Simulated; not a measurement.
# H6Cs2Be2Re2Si4, PBE: a self-consistent calculation at fixed positions

Program: an electronic-structure code (development build), plane waves with its own PAW datasets. The cell is a stack of two films. It was generated, and needn't be a real material.

## Input

Lengths are in Å, energies in eV and positions fractional. Keys for the starting density, mixing and convergence are left out.

```yaml
crystal:
  lattice:
    - [5.200946, 0.023452, -0.024002]
    - [0.035626, 7.81861, -0.004006]
    - [-0.036558, -0.004016, 7.873374]
  atoms:
    - { symbol: H, position: [0.064374, 0.594887, 0.288279] }
    - { symbol: H, position: [0.56556, 0.285263, 0.416593] }
    - { symbol: Cs, position: [0.560705, 0.676149, 0.475389] }
    - { symbol: Cs, position: [0.065466, 0.209548, 0.221507] }
    - { symbol: H, position: [0.264687, 0.822816, 0.138264] }
    - { symbol: H, position: [0.766313, 0.045881, 0.565655] }
    - { symbol: H, position: [0.368214, 0.052463, 0.563313] }
    - { symbol: H, position: [0.861531, 0.826811, 0.137789] }
    - { symbol: Be, position: [0.064588, 0.745904, 0.184804] }
    - { symbol: Be, position: [0.568512, 0.127729, 0.512369] }
    - { symbol: Re, position: [0.09011, 0.039386, 0.868777] }
    - { symbol: Re, position: [0.58775, 0.573669, 0.864156] }
    - { symbol: Si, position: [0.588348, 0.223986, 0.874533] }
    - { symbol: Si, position: [0.097579, 0.388408, 0.871834] }
    - { symbol: Si, position: [0.087944, 0.723815, 0.87206] }
    - { symbol: Si, position: [0.590457, 0.888307, 0.865127] }
kpoints:
  mp_grid: { grid: [4, 3, 3], shift: [0.5, 0.0, 0.0] }
magnetization:
  spin_polarized: false
scf:
  occupations: { method: gaussian, width: 0.0867 }
  lower_state_search: "off"
hamiltonian:
  pseudopotentials: { kind: paw }
  xc: pbe
total_charge: 1
basis:
  ecutwfc: 420
```

## Result

- Free energy: -35894.1100 eV per cell, -2243.3819 eV per atom (its zero depends on the PAW datasets)
- Energy extrapolated to zero smearing: -35894.0833 eV per cell
- Valence electrons: 73
- k-points at the start of the run: 18
- Spin: not polarised

Electrons near each atom are the smooth valence density's integral over a sphere (radii in Å: H 0.66, Cs 1.40, Be 1.31, Re 1.40, Si 1.40). The spheres may overlap, only waves up to 11 Å⁻¹ are summed, and the values aren't ionic charges.

| Atom | Electrons |
|---|---|
| H 1 | 0.67 |
| H 2 | 0.67 |
| Cs 3 | 6.67 |
| Cs 4 | 6.70 |
| H 5 | 0.71 |
| H 6 | 0.71 |
| H 7 | 0.71 |
| H 8 | 0.71 |
| Be 9 | 2.58 |
| Be 10 | 2.47 |
| Re 11 | 13.25 |
| Re 12 | 13.27 |
| Si 13 | 2.90 |
| Si 14 | 2.92 |
| Si 15 | 3.14 |
| Si 16 | 3.06 |

Long-wave Fourier components of the smooth valence density, as its integral over the cell times exp(-iG·r), in electrons:

| h k l | d, Å | Re | Im |
|---|---|---|---|
| 0 0 1 | 7.873 | 18.5 | 17.7 |
| 0 1 0 | 7.818 | 2.30 | 3.42 |
| 0 1 -1 | 5.550 | 6.36 | -1.70 |
| 0 1 1 | 5.545 | -2.09 | -0.74 |
| 1 0 0 | 5.201 | -0.22 | -0.34 |
| 1 0 -1 | 4.358 | 11.0 | 2.42 |
| 1 1 0 | 4.348 | 10.6 | -19.8 |
| 1 0 1 | 4.321 | 5.82 | -9.90 |
| 1 -1 0 | 4.312 | 21.5 | 0.93 |
| 0 0 2 | 3.937 | -1.61 | 25.2 |
| 0 2 0 | 3.909 | 4.49 | -17.6 |
| 1 1 -1 | 3.820 | 0.26 | -14.2 |
| 1 -1 -1 | 3.793 | 5.17 | -14.3 |
| 1 1 1 | 3.793 | 13.9 | 1.01 |

This state isn't known to be the ground state.
